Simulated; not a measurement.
# Ba2O6MnW, PBE with spin-orbit coupling: a self-consistent calculation at fixed positions

Program: an electronic-structure code (development build), plane waves with its own PAW datasets. The cell matches entry 1528638 of the Crystallography Open Database, at 1.021 times its volume per atom.

## Input

Lengths are in Å, energies in eV and positions fractional. Keys for the starting density, mixing and convergence are left out.

```yaml
crystal:
  lattice:
    - [0.0, 4.125523, 4.125523]
    - [4.125523, 0.0, 4.125523]
    - [4.125523, 4.125523, 0.0]
  atoms:
    - { symbol: Ba, position: [0.25, 0.25, 0.25] }
    - { symbol: Ba, position: [0.75, 0.75, 0.75] }
    - { symbol: O, position: [0.75, 0.25, 0.25] }
    - { symbol: O, position: [0.25, 0.75, 0.25] }
    - { symbol: O, position: [0.25, 0.75, 0.75] }
    - { symbol: O, position: [0.75, 0.25, 0.75] }
    - { symbol: O, position: [0.25, 0.25, 0.75] }
    - { symbol: O, position: [0.75, 0.75, 0.25] }
    - { symbol: Mn, position: [0.0, 0.0, 0.0] }
    - { symbol: W, position: [0.5, 0.5, 0.5] }
kpoints:
  mp_grid: { grid: [4, 4, 4], shift: [0.0, 0.0, 0.0] }
magnetization:
  noncollinear: true
  spin_orbit: true
scf:
  occupations: { method: gaussian, width: 0.1554 }
hamiltonian:
  pseudopotentials: { kind: paw_fr }
  xc: pbe
basis:
  ecutwfc: 420
```

## Result

- Free energy: -29629.3485 eV per cell, -2962.9349 eV per atom (its zero depends on the PAW datasets)
- Energy extrapolated to zero smearing: -29629.3018 eV per cell
- Valence electrons: 85
- k-points at the start of the run: 8
- Spin: spinor wavefunctions, with every site's spin moment under 0.01 μB

Electrons near each atom are the smooth valence density's integral over a sphere (radii in Å: Ba 1.40, O 0.95, Mn 1.40, W 1.40). The spheres may overlap, only waves up to 11 Å⁻¹ are summed, and the values aren't ionic charges.

| Atom | Electrons |
|---|---|
| Ba 1 | 7.38 |
| Ba 2 | 7.38 |
| O 3 | 5.64 |
| O 4 | 5.64 |
| O 5 | 5.64 |
| O 6 | 5.64 |
| O 7 | 5.64 |
| O 8 | 5.64 |
| Mn 9 | 14.71 |
| W 10 | 12.55 |

Long-wave Fourier components of the smooth valence density, as the integral over the cell of the density times exp(-iG·r), in electrons:

| h k l | d, Å | Re | Im |
|---|---|---|---|
| 0 0 1 | 4.764 | 2.32 | 0.00 |
| 0 1 0 | 4.764 | 2.32 | 0.00 |
| 1 0 0 | 4.764 | 2.32 | 0.00 |
| 1 1 1 | 4.764 | 2.32 | 0.00 |
| 0 1 1 | 4.125 | 21.0 | 0.00 |
| 1 0 1 | 4.125 | 21.0 | 0.00 |
| 1 1 0 | 4.125 | 21.0 | 0.00 |
| 0 1 -1 | 2.917 | 14.7 | 0.00 |
| 1 0 -1 | 2.917 | 14.7 | 0.00 |
| 1 1 2 | 2.917 | 14.7 | 0.00 |
| 1 2 1 | 2.917 | 14.7 | 0.00 |
| 1 -1 0 | 2.917 | 14.7 | 0.00 |
| 2 1 1 | 2.917 | 14.7 | 0.00 |
| 0 1 2 | 2.488 | 3.46 | 0.00 |

A later search on this cell and these settings reached a state 103 meV per atom lower, so the state above isn't the ground state.
